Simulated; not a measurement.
# H2Br2MgC2, a composed functional: a self-consistent calculation at fixed positions

Program: an electronic-structure code (development build), plane waves with its own PAW datasets. The cell is a known structure type with other elements put in, at an estimated volume. It was generated, and needn't be a real material.

## Input

Lengths are in Å, energies in eV and positions fractional. Keys for the starting density, mixing and convergence are left out.

```yaml
crystal:
  lattice:
    - [3.326817, 0.0, 0.0]
    - [-1.663408, 2.881113, 0.0]
    - [0.0, 0.0, 35.362347]
  atoms:
    - { symbol: H, position: [0.66667, 0.33333, 0.38533] }
    - { symbol: Br, position: [0.66667, 0.33333, 0.41826] }
    - { symbol: Mg, position: [0.0, 0.0, 0.45852] }
    - { symbol: Br, position: [0.33333, 0.66667, 0.49822] }
    - { symbol: H, position: [0.33333, 0.66667, 0.53125] }
    - { symbol: C, position: [0.33333, 0.66667, 0.61751] }
    - { symbol: C, position: [0.66667, 0.33333, 0.6175] }
kpoints:
  mp_grid: { grid: [4, 4, 1], shift: [0, 0, 0] }
magnetization:
  spin_polarized: false
scf:
  occupations: { method: fermi_dirac }
hamiltonian:
  pseudopotentials: { kind: paw }
  xc:
    exchange: pbe
    correlation: pbe
    exx: { coeff: 0.251, omega: 0.15 }
basis:
  ecutwfc: 420
```

## Result

The hybrid ran on the mesh above. Its free energy and density were then corrected to a 6×6×1 mesh, by adding the change that a PBE run showed between the two meshes.

- Free energy: -8010.1202 eV per cell, -1144.3029 eV per atom (its zero depends on the PAW datasets)
- Valence electrons: 34
- k-points at the start of the run: 4
- Spin: not polarised

Electrons near each atom are the smooth valence density's integral over a sphere (radii in Å: H 0.66, Br 1.40, Mg 1.40, C 1.06). The spheres may overlap, only waves up to 11 Å⁻¹ are summed, and the values aren't ionic charges.

| Atom | Electrons |
|---|---|
| H 1 | 1.05 |
| Br 2 | 6.85 |
| Mg 3 | 9.88 |
| Br 4 | 6.82 |
| H 5 | 1.03 |
| C 6 | 3.19 |
| C 7 | 3.19 |

Long-wave Fourier components of the smooth valence density, as its integral over the cell times exp(-iG·r), in electrons:

| h k l | d, Å | Re | Im |
|---|---|---|---|
| 0 0 1 | 35.362 | -30.2 | -1.12 |
| 0 0 2 | 17.681 | 20.6 | 3.61 |
| 0 0 3 | 11.787 | -9.22 | -7.71 |
| 0 0 4 | 8.841 | 0.53 | 12.2 |
| 0 0 5 | 7.072 | 3.03 | -15.0 |
| 0 0 6 | 5.894 | -1.87 | 14.6 |
| 0 0 7 | 5.052 | -1.45 | -10.8 |
| 0 0 8 | 4.420 | 3.93 | 5.07 |
| 0 0 9 | 3.929 | -3.72 | 0.26 |
| 0 0 10 | 3.536 | 0.94 | -3.36 |
| 0 0 11 | 3.215 | 2.87 | 3.66 |
| 0 0 12 | 2.947 | -5.79 | -2.03 |
| 0 1 0 | 2.881 | 1.62 | -0.06 |
| 1 0 0 | 2.881 | 1.62 | 0.06 |

This state isn't known to be the ground state.
